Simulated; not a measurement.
# Te2Ga4Se3S, r2SCAN: a self-consistent calculation at fixed positions

Program: an electronic-structure code (development build), plane waves with its own PAW datasets. The cell is a crystal's, with a point defect. It was generated, and needn't be a real material.

## Input

Lengths are in Å, energies in eV and positions fractional. Keys for the starting density, mixing and convergence are left out.

```yaml
crystal:
  lattice:
    - [-0.025699, 7.42204, 0.187007]
    - [7.392638, -0.025699, 0.116534]
    - [3.597446, 3.560124, -5.275117]
  atoms:
    - { symbol: Te, position: [0.02594, 0.021815, 0.956033] }
    - { symbol: Te, position: [0.773022, 0.271348, 0.462393] }
    - { symbol: Ga, position: [0.610188, 0.408786, 0.180223] }
    - { symbol: Ga, position: [0.162078, 0.465919, 0.672667] }
    - { symbol: Ga, position: [0.204592, 0.403578, 0.18392] }
    - { symbol: Ga, position: [0.158251, 0.857707, 0.684059] }
    - { symbol: Se, position: [0.950947, 0.667453, 0.658392] }
    - { symbol: Se, position: [0.41972, 0.640446, 0.16905] }
    - { symbol: S, position: [0.388228, 0.664329, 0.663641] }
    - { symbol: Se, position: [0.413034, 0.199911, 0.161187] }
kpoints:
  mp_grid: { grid: [3, 3, 4], shift: [0.5, 0.5, 0.5] }
magnetization:
  spin_polarized: false
scf:
  occupations: { method: cold, width: 0.0625 }
  lower_state_search: "off"
hamiltonian:
  pseudopotentials: { kind: paw }
  xc: r2scan
basis:
  ecutwfc: 500
```

## Result

- Free energy: -46494.0413 eV per cell, -4649.4041 eV per atom (its zero depends on the PAW datasets)
- Energy extrapolated to zero smearing: -46494.0413 eV per cell
- Valence electrons: 138
- k-points at the start of the run: 18
- Spin: not polarised

Electrons near each atom are the smooth valence density's integral over a sphere (radii in Å: Te 1.40, Ga 1.40, Se 1.40, S 1.32). The spheres may overlap, only waves up to 11 Å⁻¹ are summed, and the values aren't ionic charges.

| Atom | Electrons |
|---|---|
| Te 1 | 14.06 |
| Te 2 | 14.05 |
| Ga 3 | 12.29 |
| Ga 4 | 12.33 |
| Ga 5 | 12.26 |
| Ga 6 | 12.24 |
| Se 7 | 15.30 |
| Se 8 | 15.22 |
| S 9 | 5.42 |
| Se 10 | 15.30 |

Long-wave Fourier components of the smooth valence density, as its integral over the cell times exp(-iG·r), in electrons:

| h k l | d, Å | Re | Im |
|---|---|---|---|
| 1 0 0 | 6.270 | 7.35 | -25.2 |
| 0 1 0 | 6.198 | -25.8 | -7.64 |
| 0 1 1 | 6.017 | -23.9 | 7.10 |
| 1 0 1 | 5.980 | -10.3 | 32.7 |
| 0 0 1 | 5.420 | 3.58 | -8.08 |
| 1 -1 0 | 5.256 | 1.77 | -9.22 |
| 1 1 1 | 5.213 | 0.11 | -8.79 |
| 1 1 0 | 3.871 | 23.4 | 15.8 |
| 1 -1 -1 | 3.798 | 23.4 | 16.0 |
| 1 -1 1 | 3.748 | 39.2 | -9.74 |
| 2 0 1 | 3.707 | 35.6 | 2.32 |
| 0 2 1 | 3.695 | 18.9 | 2.06 |
| 1 1 2 | 3.652 | 36.4 | -5.44 |
| 1 0 -1 | 3.315 | -16.5 | -52.7 |

This state isn't known to be the ground state.
